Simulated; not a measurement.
# Ba2Si2Zn2, a composed functional: a self-consistent calculation at fixed positions

Program: an electronic-structure code (development build), plane waves with its own PAW datasets. The cell is strained, with displaced atoms. It was generated, and needn't be a real material.

## Input

Lengths are in Å, energies in eV and positions fractional. Keys for the starting density, mixing and convergence are left out.

```yaml
crystal:
  lattice:
    - [2.24446, 3.796597, 0.006307]
    - [-2.21252, 3.778156, -0.041957]
    - [0.106529, -0.045429, 9.985323]
  atoms:
    - { symbol: Ba, position: [0.005439, 0.982178, 0.001167] }
    - { symbol: Ba, position: [0.992996, 0.002332, 0.499912] }
    - { symbol: Si, position: [0.344679, 0.333752, 0.25162] }
    - { symbol: Si, position: [0.660376, 0.679454, 0.749908] }
    - { symbol: Zn, position: [0.332132, 0.337083, 0.746473] }
    - { symbol: Zn, position: [0.688084, 0.655479, 0.251476] }
kpoints:
  mp_grid: { grid: [3, 3, 1], shift: [0, 0, 0] }
magnetization:
  spin_polarized: false
scf:
  occupations: { method: fermi_dirac }
hamiltonian:
  pseudopotentials: { kind: paw }
  xc: { exchange: pbesol, correlation: pbesol, exx: { coeff: 0.175 } }
basis:
  ecutwfc: 420
```

## Result

The hybrid ran on the mesh above. Its free energy and density were then corrected to a 5×5×2 mesh, by adding the change that a PBEsol run showed between the two meshes.

- Free energy: -19593.6222 eV per cell, -3265.6037 eV per atom (its zero depends on the PAW datasets)
- Valence electrons: 52
- k-points at the start of the run: 5
- Spin: not polarised

Electrons near each atom are the smooth valence density's integral over a sphere (radii in Å: Ba 1.40, Si 1.40, Zn 1.40). The spheres may overlap, only waves up to 11 Å⁻¹ are summed, and the values aren't ionic charges.

| Atom | Electrons |
|---|---|
| Ba 1 | 7.34 |
| Ba 2 | 7.34 |
| Si 3 | 3.19 |
| Si 4 | 3.19 |
| Zn 5 | 11.27 |
| Zn 6 | 11.27 |

Long-wave Fourier components of the smooth valence density, as the integral over the cell of the density times exp(-iG·r), in electrons:

| h k l | d, Å | Re | Im |
|---|---|---|---|
| 0 0 1 | 9.983 | -0.41 | -0.07 |
| 0 0 2 | 4.992 | -13.3 | -0.30 |
| 1 0 0 | 3.855 | -0.51 | 0.61 |
| 0 1 0 | 3.826 | -2.19 | 0.32 |
| 1 1 0 | 3.787 | -1.96 | 1.03 |
| 1 0 1 | 3.613 | 13.8 | -1.29 |
| 0 1 -1 | 3.601 | -12.3 | 0.24 |
| 1 0 -1 | 3.580 | -13.5 | 0.80 |
| 1 1 -1 | 3.552 | 12.8 | -0.33 |
| 0 1 1 | 3.546 | 12.6 | 1.13 |
| 1 1 1 | 3.530 | -12.6 | 0.52 |
| 0 0 3 | 3.328 | 0.88 | -0.08 |
| 1 0 2 | 3.072 | 15.4 | -0.41 |
| 0 1 -2 | 3.072 | 17.8 | 0.45 |

This state isn't known to be the ground state.
